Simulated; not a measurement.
# NaH3, a composed functional: a self-consistent calculation at fixed positions

Program: an electronic-structure code (development build), plane waves with its own PAW datasets. The cell is a crystal's, with a point defect. It was generated, and needn't be a real material.

## Input

Lengths are in Å, energies in eV and positions fractional. Keys for the starting density, mixing and convergence are left out.

```yaml
crystal:
  lattice:
    - [3.235293, 0.011263, 0.05194]
    - [0.011263, 3.122707, 0.057129]
    - [0.05194, 0.057129, 3.230268]
  atoms:
    - { symbol: Na, position: [0.52058, 0.490582, 0.497109] }
    - { symbol: H, position: [0.994319, 0.018108, 0.475491] }
    - { symbol: H, position: [0.492171, 0.978297, 0.954609] }
    - { symbol: H, position: [0.990477, 0.505002, 0.045444] }
kpoints:
  mp_grid: { grid: [6, 6, 6], shift: [0.5, 0.5, 0.0] }
magnetization:
  spin_polarized: false
scf:
  occupations: { method: cold, width: 0.1941 }
  lower_state_search: "off"
hamiltonian:
  pseudopotentials: { kind: paw }
  xc: { exchange: r2scan, correlation: pbesol }
basis:
  ecutwfc: 500
```

## Result

- Free energy: -1535.1231 eV per cell, -383.7808 eV per atom (its zero depends on the PAW datasets)
- Energy extrapolated to zero smearing: -1535.1221 eV per cell
- Valence electrons: 12
- k-points at the start of the run: 108
- Spin: not polarised

Electrons near each atom are the smooth valence density's integral over a sphere (radii in Å: Na 1.40, H 0.66). The spheres may overlap, only waves up to 11 Å⁻¹ are summed, and the values aren't ionic charges.

| Atom | Electrons |
|---|---|
| Na 1 | 8.50 |
| H 2 | 0.52 |
| H 3 | 0.53 |
| H 4 | 0.51 |

Long-wave Fourier components of the smooth valence density, as its integral over the cell times exp(-iG·r), in electrons:

| h k l | d, Å | Re | Im |
|---|---|---|---|
| 1 0 0 | 3.234 | -6.11 | 0.93 |
| 0 0 1 | 3.227 | -6.18 | -0.23 |
| 0 1 0 | 3.121 | -6.05 | -0.36 |
| 1 0 1 | 2.322 | 5.38 | -1.06 |
| 0 1 1 | 2.285 | 5.36 | 0.83 |
| 1 1 0 | 2.253 | 5.33 | -0.56 |
| 1 0 -1 | 2.249 | 5.25 | -0.49 |
| 1 -1 0 | 2.239 | 5.22 | -0.99 |
| 0 1 -1 | 2.204 | 5.34 | 0.15 |
| 1 1 1 | 1.891 | -6.08 | 0.17 |
| 1 -1 -1 | 1.843 | -5.82 | 1.03 |
| 1 -1 1 | 1.837 | -5.85 | 0.75 |
| 1 1 -1 | 1.807 | -5.79 | 0.44 |
| 2 0 0 | 1.617 | 4.96 | -1.05 |

This state isn't known to be the ground state.
